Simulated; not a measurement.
# K2Al2Si2O8, r2SCAN: a self-consistent calculation at fixed positions

Program: an electronic-structure code (development build), plane waves with its own PAW datasets. The cell is strained, with displaced atoms. It was generated, and needn't be a real material.

## Input

Lengths are in Å, energies in eV and positions fractional. Keys for the starting density, mixing and convergence are left out.

```yaml
crystal:
  lattice:
    - [5.207189, -0.006315, 0.016123]
    - [-2.609064, 4.499996, -0.035266]
    - [0.027189, -0.052973, 8.666616]
  atoms:
    - { symbol: K, position: [0.97517, 0.994632, 0.265186] }
    - { symbol: K, position: [0.997031, 0.986736, 0.73935] }
    - { symbol: Al, position: [0.340126, 0.654834, 0.048986] }
    - { symbol: Al, position: [0.652418, 0.362864, 0.559521] }
    - { symbol: Si, position: [0.33977, 0.690542, 0.444502] }
    - { symbol: Si, position: [0.660676, 0.3268, 0.942467] }
    - { symbol: O, position: [0.329487, 0.668182, 0.234241] }
    - { symbol: O, position: [0.698179, 0.375442, 0.728751] }
    - { symbol: O, position: [0.604817, 0.009389, 0.997949] }
    - { symbol: O, position: [0.564168, 0.597792, 0.470156] }
    - { symbol: O, position: [0.976311, 0.527667, 0.006105] }
    - { symbol: O, position: [0.430413, 0.023406, 0.488814] }
    - { symbol: O, position: [0.403509, 0.372738, 0.989777] }
    - { symbol: O, position: [0.985837, 0.401441, 0.510302] }
kpoints:
  mp_grid: { grid: [4, 4, 2], shift: [0.5, 0.0, 0.5] }
magnetization:
  spin_polarized: false
scf:
  occupations: { method: gaussian, width: 0.0675 }
  lower_state_search: "off"
hamiltonian:
  pseudopotentials: { kind: paw }
  xc: r2scan
basis:
  ecutwfc: 500
```

## Result

- Free energy: -10009.4762 eV per cell, -714.9626 eV per atom (its zero depends on the PAW datasets)
- Energy extrapolated to zero smearing: -10009.4762 eV per cell
- Valence electrons: 80
- k-points at the start of the run: 16
- Spin: not polarised

Electrons near each atom are the smooth valence density's integral over a sphere (radii in Å: K 1.40, Al 1.40, Si 1.40, O 0.95). The spheres may overlap, only waves up to 11 Å⁻¹ are summed, and the values aren't ionic charges.

| Atom | Electrons |
|---|---|
| K 1 | 7.82 |
| K 2 | 7.82 |
| Al 3 | 5.38 |
| Al 4 | 6.45 |
| Si 5 | 6.87 |
| Si 6 | 7.52 |
| O 7 | 5.91 |
| O 8 | 5.96 |
| O 9 | 5.96 |
| O 10 | 6.07 |
| O 11 | 6.02 |
| O 12 | 6.00 |
| O 13 | 6.02 |
| O 14 | 5.85 |

Long-wave Fourier components of the smooth valence density, as the integral over the cell of the density times exp(-iG·r), in electrons:

| h k l | d, Å | Re | Im |
|---|---|---|---|
| 0 0 1 | 8.666 | -1.37 | -0.80 |
| 1 -1 0 | 4.511 | -3.42 | 1.15 |
| 1 0 0 | 4.502 | -2.53 | 2.91 |
| 0 1 0 | 4.497 | -3.77 | -2.34 |
| 0 0 2 | 4.333 | 13.1 | 1.20 |
| 1 -1 1 | 4.020 | 10.5 | -0.21 |
| 0 1 -1 | 4.011 | -11.7 | -1.59 |
| 1 0 -1 | 3.996 | 9.99 | -1.43 |
| 1 0 1 | 3.994 | -9.95 | 2.46 |
| 1 -1 -1 | 3.983 | -13.1 | -0.44 |
| 0 1 1 | 3.972 | 9.46 | -3.78 |
| 1 -1 2 | 3.143 | -14.7 | 4.31 |
| 0 1 -2 | 3.139 | -11.0 | -6.38 |
| 1 0 -2 | 3.123 | -14.5 | 2.82 |

This state isn't known to be the ground state.
